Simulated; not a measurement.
# Y4Re2Zn4C2, PBE: a self-consistent calculation at fixed positions

Program: an electronic-structure code (development build), plane waves with its own PAW datasets. The cell is disordered. It was generated, and needn't be a real material.

## Input

Lengths are in Å, energies in eV and positions fractional. Keys for the starting density, mixing and convergence are left out.

```yaml
crystal:
  lattice:
    - [5.714369, 1.697072, 0.922837]
    - [0.189841, 5.746232, 0.424875]
    - [0.041727, 1.27611, 6.517855]
  atoms:
    - { symbol: "Y", position: [0.761823, 0.210262, 0.656018] }
    - { symbol: "Y", position: [0.821475, 0.98667, 0.131218] }
    - { symbol: "Y", position: [0.394476, 0.78678, 0.347121] }
    - { symbol: "Y", position: [0.449607, 0.503421, 0.993785] }
    - { symbol: Re, position: [0.121511, 0.302461, 0.31393] }
    - { symbol: Re, position: [0.264044, 0.376603, 0.637613] }
    - { symbol: Zn, position: [0.920248, 0.728862, 0.520284] }
    - { symbol: Zn, position: [0.922566, 0.417867, 0.920112] }
    - { symbol: Zn, position: [0.433245, 0.995376, 0.929516] }
    - { symbol: Zn, position: [0.062967, 0.763323, 0.80369] }
    - { symbol: C, position: [0.110078, 0.084543, 0.834374] }
    - { symbol: C, position: [0.55672, 0.065507, 0.45462] }
kpoints:
  mp_grid: { grid: [3, 4, 3], shift: [0.0, 0.0, 0.0] }
magnetization:
  spin_polarized: false
scf:
  occupations: { method: fermi_dirac }
  lower_state_search: "off"
hamiltonian:
  pseudopotentials: { kind: paw }
  xc: pbe
basis:
  ecutwfc: 420
```

## Result

- Free energy: -50901.0061 eV per cell, -4241.7505 eV per atom (its zero depends on the PAW datasets)
- Energy extrapolated to zero smearing: -50900.8827 eV per cell
- Valence electrons: 130
- k-points at the start of the run: 19
- Spin: not polarised

Electrons near each atom are the smooth valence density's integral over a sphere (radii in Å: Y 1.40, Re 1.40, Zn 1.40, C 1.06). The spheres may overlap, only waves up to 11 Å⁻¹ are summed, and the values aren't ionic charges.

| Atom | Electrons |
|---|---|
| Y 1 | 9.23 |
| Y 2 | 9.18 |
| Y 3 | 9.11 |
| Y 4 | 9.14 |
| Re 5 | 13.43 |
| Re 6 | 13.87 |
| Zn 7 | 11.59 |
| Zn 8 | 11.91 |
| Zn 9 | 11.74 |
| Zn 10 | 11.94 |
| C 11 | 3.80 |
| C 12 | 3.48 |

Long-wave Fourier components of the smooth valence density, as its integral over the cell times exp(-iG·r), in electrons:

| h k l | d, Å | Re | Im |
|---|---|---|---|
| 0 0 1 | 6.346 | 2.05 | 15.5 |
| 1 0 0 | 5.655 | 15.7 | -12.1 |
| 0 1 0 | 5.332 | -1.81 | -6.42 |
| 0 1 1 | 4.590 | 5.25 | -6.78 |
| 1 1 0 | 4.582 | -13.6 | 10.9 |
| 1 0 1 | 4.542 | -5.61 | 10.9 |
| 1 1 1 | 4.372 | -4.52 | -9.04 |
| 1 0 -1 | 3.961 | -7.18 | -4.25 |
| 0 1 -1 | 3.713 | 3.00 | 4.51 |
| 1 -1 0 | 3.425 | -7.79 | 6.85 |
| 1 1 -1 | 3.286 | 17.4 | -15.9 |
| 0 0 2 | 3.173 | 6.51 | 13.4 |
| 1 -1 -1 | 3.083 | -26.0 | 5.65 |
| 1 1 2 | 3.062 | 17.6 | -9.72 |

This state isn't known to be the ground state.
